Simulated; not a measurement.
# Na4Mn4Cl12Br, r2SCAN: a self-consistent calculation at fixed positions

Program: an electronic-structure code (development build), plane waves with its own PAW datasets. The cell is a crystal's, with a point defect. It was generated, and needn't be a real material.

## Input

Lengths are in Å, energies in eV and positions fractional. Keys for the starting density, mixing and convergence are left out.

```yaml
crystal:
  lattice:
    - [10.221059, 6.259534, 0.030712]
    - [-3.174311, 5.856471, -0.368328]
    - [-3.10271, 1.592838, 6.045237]
  atoms:
    - { symbol: Na, position: [0.062523, 0.82373, 0.426972] }
    - { symbol: Na, position: [0.560023, 0.241599, 0.454795] }
    - { symbol: Na, position: [0.426801, 0.73257, 0.566374] }
    - { symbol: Na, position: [0.935793, 0.24635, 0.561904] }
    - { symbol: Mn, position: [0.171217, 0.486903, 0.993509] }
    - { symbol: Mn, position: [0.683588, 0.964356, 0.004548] }
    - { symbol: Mn, position: [0.320105, 0.038575, 0.93968] }
    - { symbol: Mn, position: [0.826655, 0.4947, 0.99153] }
    - { symbol: Cl, position: [0.231892, 0.709907, 0.202802] }
    - { symbol: Cl, position: [0.720768, 0.18985, 0.253686] }
    - { symbol: Cl, position: [0.033447, 0.259777, 0.217739] }
    - { symbol: Cl, position: [0.536512, 0.755183, 0.214671] }
    - { symbol: Cl, position: [0.34532, 0.176965, 0.272894] }
    - { symbol: Cl, position: [0.862044, 0.709631, 0.229469] }
    - { symbol: Cl, position: [0.254141, 0.816581, 0.762661] }
    - { symbol: Cl, position: [0.76751, 0.285126, 0.746979] }
    - { symbol: Cl, position: [0.467269, 0.258348, 0.746137] }
    - { symbol: Cl, position: [0.979686, 0.736875, 0.774655] }
    - { symbol: Cl, position: [0.155884, 0.327584, 0.781617] }
    - { symbol: Cl, position: [0.640778, 0.811592, 0.761632] }
    - { symbol: Br, position: [0.775144, 0.720019, 0.536362] }
kpoints:
  mp_grid: { grid: [2, 3, 3], shift: [0.5, 0.0, 0.5] }
magnetization:
  spin_polarized: false
scf:
  occupations: { method: methfessel_paxton, width: 0.0498 }
  lower_state_search: "off"
hamiltonian:
  pseudopotentials: { kind: paw }
  xc: r2scan
basis:
  ecutwfc: 500
```

## Result

- Free energy: -37380.1876 eV per cell, -1780.0089 eV per atom (its zero depends on the PAW datasets)
- Energy extrapolated to zero smearing: -37380.1883 eV per cell
- Valence electrons: 187
- k-points at the start of the run: 9
- Spin: not polarised

Electrons near each atom are the smooth valence density's integral over a sphere (radii in Å: Na 1.40, Mn 1.40, Cl 1.28, Br 1.40). The spheres may overlap, only waves up to 11 Å⁻¹ are summed, and the values aren't ionic charges.

| Atom | Electrons |
|---|---|
| Na 1 | 8.23 |
| Na 2 | 8.28 |
| Na 3 | 8.18 |
| Na 4 | 8.17 |
| Mn 5 | 14.31 |
| Mn 6 | 14.05 |
| Mn 7 | 13.97 |
| Mn 8 | 13.83 |
| Cl 9 | 6.22 |
| Cl 10 | 6.20 |
| Cl 11 | 6.21 |
| Cl 12 | 6.17 |
| Cl 13 | 6.21 |
| Cl 14 | 6.26 |
| Cl 15 | 6.27 |
| Cl 16 | 6.23 |
| Cl 17 | 6.20 |
| Cl 18 | 6.23 |
| Cl 19 | 6.38 |
| Cl 20 | 6.29 |
| Br 21 | 6.10 |

Long-wave Fourier components of the smooth valence density, as its integral over the cell times exp(-iG·r), in electrons:

| h k l | d, Å | Re | Im |
|---|---|---|---|
| 1 0 0 | 11.427 | 2.88 | 4.84 |
| 1 0 -1 | 6.295 | 0.06 | -3.24 |
| 0 0 1 | 6.206 | 24.3 | 7.87 |
| 0 1 0 | 6.131 | 3.09 | 3.36 |
| 1 1 0 | 5.811 | -24.9 | 0.27 |
| 2 0 0 | 5.713 | -23.0 | -0.01 |
| 0 1 1 | 5.590 | -3.46 | -1.92 |
| 1 -1 -1 | 5.277 | -15.9 | 9.46 |
| 1 -1 0 | 5.070 | -26.6 | -2.03 |
| 2 0 -1 | 5.012 | -39.4 | -0.60 |
| 1 0 1 | 4.878 | 7.13 | -7.39 |
| 1 1 1 | 4.800 | -30.2 | -3.58 |
| 2 1 0 | 4.567 | 1.39 | -5.73 |
| 2 -1 -1 | 4.259 | -4.13 | 2.97 |

This state isn't known to be the ground state.
